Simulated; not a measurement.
# F6CdTi, PBE +U with spin-orbit coupling: a self-consistent calculation at fixed positions

Program: an electronic-structure code (development build), plane waves with its own PAW datasets. The cell is strained, with displaced atoms. It was generated, and needn't be a real material.

## Input

Lengths are in Å, energies in eV and positions fractional. Keys for the starting density, mixing and convergence are left out.

```yaml
crystal:
  lattice:
    - [5.434343, -0.047799, 0.192942]
    - [-2.560706, 1.510501, 4.596615]
    - [2.758566, -4.622892, 0.142003]
  atoms:
    - { symbol: F, position: [0.431959, 0.241203, 0.035048] }
    - { symbol: F, position: [0.09815, 0.212102, 0.711766] }
    - { symbol: F, position: [0.782525, 0.26116, 0.35249] }
    - { symbol: F, position: [0.582491, 0.783172, 0.964273] }
    - { symbol: F, position: [0.945203, 0.828553, 0.244388] }
    - { symbol: F, position: [0.180953, 0.790266, 0.644003] }
    - { symbol: Cd, position: [0.990248, 0.996213, 0.981565] }
    - { symbol: Ti, position: [0.44823, 0.456337, 0.504151], spin: 1, spin_axis: [0.51224, -0.85843, 0.02637] }
kpoints:
  mp_grid: { grid: [4, 4, 4], shift: [0.5, 0.0, 0.0] }
magnetization:
  noncollinear: true
  spin_orbit: true
scf:
  occupations: { method: cold, width: 0.0189 }
hamiltonian:
  pseudopotentials: { kind: paw_fr }
  xc: pbe
  hubbard:
    sites: [{ species: Ti, l: d, u_eff: 4.13 }]
    projectors: all-electron-ortho-atomic
basis:
  ecutwfc: 420
```

## Result

- Free energy: -15602.0921 eV per cell, -1950.2615 eV per atom (its zero depends on the PAW datasets)
- Energy extrapolated to zero smearing: -15602.0921 eV per cell
- Valence electrons: 74
- k-points at the start of the run: 64
- Spin: spinor wavefunctions
- Total spin moment of the cell: about (0.0, 0.0, 0.0) μB

Electrons near each atom are the smooth valence density's integral over a sphere (radii in Å: F 0.96, Cd 1.40, Ti 1.40). The spheres may overlap, only waves up to 11 Å⁻¹ are summed, and the values aren't ionic charges. The spin moments are the program's own, under a smooth weight round each atom that overlaps its neighbours', so an atom can show some of a neighbour's spin and they needn't add up to the total.

| Atom | Electrons | Spin moment (x, y, z), μB |
|---|---|---|
| F 1 | 6.65 | 0.00, 0.01, 0.01 |
| F 2 | 6.76 | -0.01, 0.01, 0.03 |
| F 3 | 6.71 | -0.03, 0.04, 0.09 |
| F 4 | 6.67 | -0.02, 0.03, 0.07 |
| F 5 | 6.71 | -0.05, 0.06, 0.15 |
| F 6 | 6.86 | -0.07, 0.08, 0.21 |
| Cd 7 | 20.19 | -0.10, 0.13, 0.32 |
| Ti 8 | 10.41 | 0.19, -0.33, -0.70 |

Eigenvalues of the Hubbard occupation matrices (spin and orbital together):

- Ti 8 3d: 0.03 0.07 0.07 0.07 0.08 0.12 0.13 0.16 0.18 0.97

Long-wave Fourier components of the smooth valence density, as the integral over the cell of the density times exp(-iG·r), in electrons:

| h k l | d, Å | Re | Im |
|---|---|---|---|
| 0 1 0 | 4.699 | 15.2 | -2.96 |
| 1 0 0 | 4.474 | 11.4 | -2.36 |
| 0 0 1 | 4.396 | 10.8 | 1.75 |
| 1 -1 1 | 4.371 | 9.99 | 4.19 |
| 1 0 1 | 4.050 | 22.5 | 6.55 |
| 0 1 -1 | 3.818 | 24.5 | 2.33 |
| 1 -1 0 | 3.786 | 25.6 | -2.06 |
| 1 1 0 | 2.878 | 21.7 | 5.66 |
| 0 1 1 | 2.823 | 18.8 | 5.00 |
| 1 -2 1 | 2.729 | 16.3 | -3.12 |
| 2 -1 1 | 2.712 | 7.27 | 4.25 |
| 1 -1 2 | 2.688 | 9.98 | 1.17 |
| 1 0 -1 | 2.650 | -4.44 | 2.49 |
| 1 1 1 | 2.498 | 4.87 | -1.61 |

This state isn't known to be the ground state.
